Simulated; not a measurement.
# Cs4Si2P4, PBE: a self-consistent calculation at fixed positions

Program: an electronic-structure code (development build), plane waves with its own PAW datasets. The cell matches entry 1008522 of the Crystallography Open Database, at 0.989 times its volume per atom.

## Input

Lengths are in Å, energies in eV and positions fractional. Keys for the starting density, mixing and convergence are left out.

```yaml
crystal:
  lattice:
    - [0.0, 0.0, 6.173125]
    - [7.037422, -3.717226, 3.086562]
    - [7.037422, 3.717226, -3.086562]
  atoms:
    - { symbol: Cs, position: [0.3364, 0.0147, 0.6875] }
    - { symbol: Cs, position: [0.6636, 0.9853, 0.3125] }
    - { symbol: Cs, position: [0.1636, 0.6875, 0.0147] }
    - { symbol: Cs, position: [0.8364, 0.3125, 0.9853] }
    - { symbol: Si, position: [0.25, 0.5, 0.5] }
    - { symbol: Si, position: [0.75, 0.5, 0.5] }
    - { symbol: P, position: [0.348, 0.7393, 0.4353] }
    - { symbol: P, position: [0.652, 0.2607, 0.5647] }
    - { symbol: P, position: [0.152, 0.4353, 0.7393] }
    - { symbol: P, position: [0.848, 0.5647, 0.2607] }
kpoints:
  mp_grid: { grid: [4, 3, 3], shift: [0.0, 0.0, 0.0] }
magnetization:
  spin_polarized: false
scf:
  occupations: { method: fermi_dirac, width: 0.1256 }
  lower_state_search: "off"
hamiltonian:
  pseudopotentials: { kind: paw }
  xc: pbe
total_charge: 1
basis:
  ecutwfc: 420
```

## Result

- Free energy: -26988.2657 eV per cell, -2698.8266 eV per atom (its zero depends on the PAW datasets)
- Energy extrapolated to zero smearing: -26988.1643 eV per cell
- Valence electrons: 63
- k-points at the start of the run: 14
- Spin: not polarised

Electrons near each atom are the smooth valence density's integral over a sphere (radii in Å: Cs 1.40, Si 1.40, P 1.39). The spheres may overlap, only waves up to 11 Å⁻¹ are summed, and the values aren't ionic charges.

| Atom | Electrons |
|---|---|
| Cs 1 | 6.68 |
| Cs 2 | 6.68 |
| Cs 3 | 6.68 |
| Cs 4 | 6.68 |
| Si 5 | 3.70 |
| Si 6 | 3.70 |
| P 7 | 4.55 |
| P 8 | 4.55 |
| P 9 | 4.55 |
| P 10 | 4.55 |

Long-wave Fourier components of the smooth valence density, as its integral over the cell times exp(-iG·r), in electrons:

| h k l | d, Å | Re | Im |
|---|---|---|---|
| 0 1 1 | 7.037 | 5.73 | 0.00 |
| 0 0 1 | 6.574 | -5.87 | 0.00 |
| 0 1 0 | 6.574 | -5.87 | 0.00 |
| 0 2 1 | 3.968 | -12.2 | 0.00 |
| 0 1 2 | 3.968 | -12.2 | 0.00 |
| 1 1 1 | 3.937 | 6.56 | 0.00 |
| 1 -1 -1 | 3.937 | -6.56 | 0.00 |
| 1 0 -2 | 3.937 | 6.56 | 0.00 |
| 1 2 0 | 3.937 | -6.56 | 0.00 |
| 0 1 -1 | 3.717 | -8.19 | 0.00 |
| 0 2 2 | 3.519 | -15.8 | 0.00 |
| 0 0 2 | 3.287 | 3.10 | 0.00 |
| 0 2 0 | 3.287 | 3.10 | 0.00 |
| 1 0 1 | 3.106 | 13.0 | 0.00 |

This state isn't known to be the ground state.
